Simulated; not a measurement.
# GdS, HSE06: a self-consistent calculation at fixed positions

Program: an electronic-structure code (development build), plane waves with its own PAW datasets. The cell is a known structure type with other elements put in, at an estimated volume. It was generated, and needn't be a real material.

## Input

Lengths are in Å, energies in eV and positions fractional. Keys for the starting density, mixing and convergence are left out.

```yaml
crystal:
  lattice:
    - [0.0, 2.774591, 2.774591]
    - [2.774591, 0.0, 2.774591]
    - [2.774591, 2.774591, 0.0]
  atoms:
    - { symbol: Gd, position: [0.0, 0.0, 0.0], spin: 7.0 }
    - { symbol: S, position: [0.5, 0.5, 0.5] }
kpoints:
  mp_grid: { grid: [3, 3, 3], shift: [0, 0, 0] }
magnetization:
  spin_polarized: true
scf:
  occupations: { method: fermi_dirac, width: 0.0639 }
hamiltonian:
  pseudopotentials: { kind: paw }
  xc: hse06
basis:
  ecutwfc: 420
```

## Result

The hybrid ran on the mesh above. Its free energy and density were then corrected to a 6×6×6 mesh, by adding the change that a PBE run showed between the two meshes.

- Free energy: -10241.6963 eV per cell, -5120.8481 eV per atom (its zero depends on the PAW datasets)
- Valence electrons: 24
- k-points at the start of the run: 4
- Spin: collinear
- Total spin moment of the cell: about 7.8 μB

Electrons near each atom are the smooth valence density's integral over a sphere (radii in Å: Gd 1.40, S 1.32). The spheres may overlap, only waves up to 11 Å⁻¹ are summed, and the values aren't ionic charges. The spin moments are the program's own, from other spheres that don't overlap.

| Atom | Electrons | Spin moment, μB |
|---|---|---|
| Gd 1 | 15.75 | 7.16 |
| S 2 | 5.56 | 0.00 |

Long-wave Fourier components of the smooth valence density, as its integral over the cell times exp(-iG·r), in electrons:

| h k l | d, Å | Re | Im |
|---|---|---|---|
| 0 0 1 | 3.204 | 7.98 | 0.00 |
| 0 1 0 | 3.204 | 7.98 | 0.00 |
| 1 0 0 | 3.204 | 7.98 | 0.00 |
| 1 1 1 | 3.204 | 7.98 | 0.00 |
| 0 1 1 | 2.775 | 11.9 | 0.00 |
| 1 0 1 | 2.775 | 11.9 | 0.00 |
| 1 1 0 | 2.775 | 11.9 | 0.00 |
| 0 1 -1 | 1.962 | 6.99 | 0.00 |
| 1 0 -1 | 1.962 | 6.99 | 0.00 |
| 1 1 2 | 1.962 | 6.99 | 0.00 |
| 1 2 1 | 1.962 | 6.99 | 0.00 |
| 1 -1 0 | 1.962 | 6.99 | 0.00 |
| 2 1 1 | 1.962 | 6.99 | 0.00 |
| 0 1 2 | 1.673 | 4.50 | 0.00 |

This state isn't known to be the ground state.
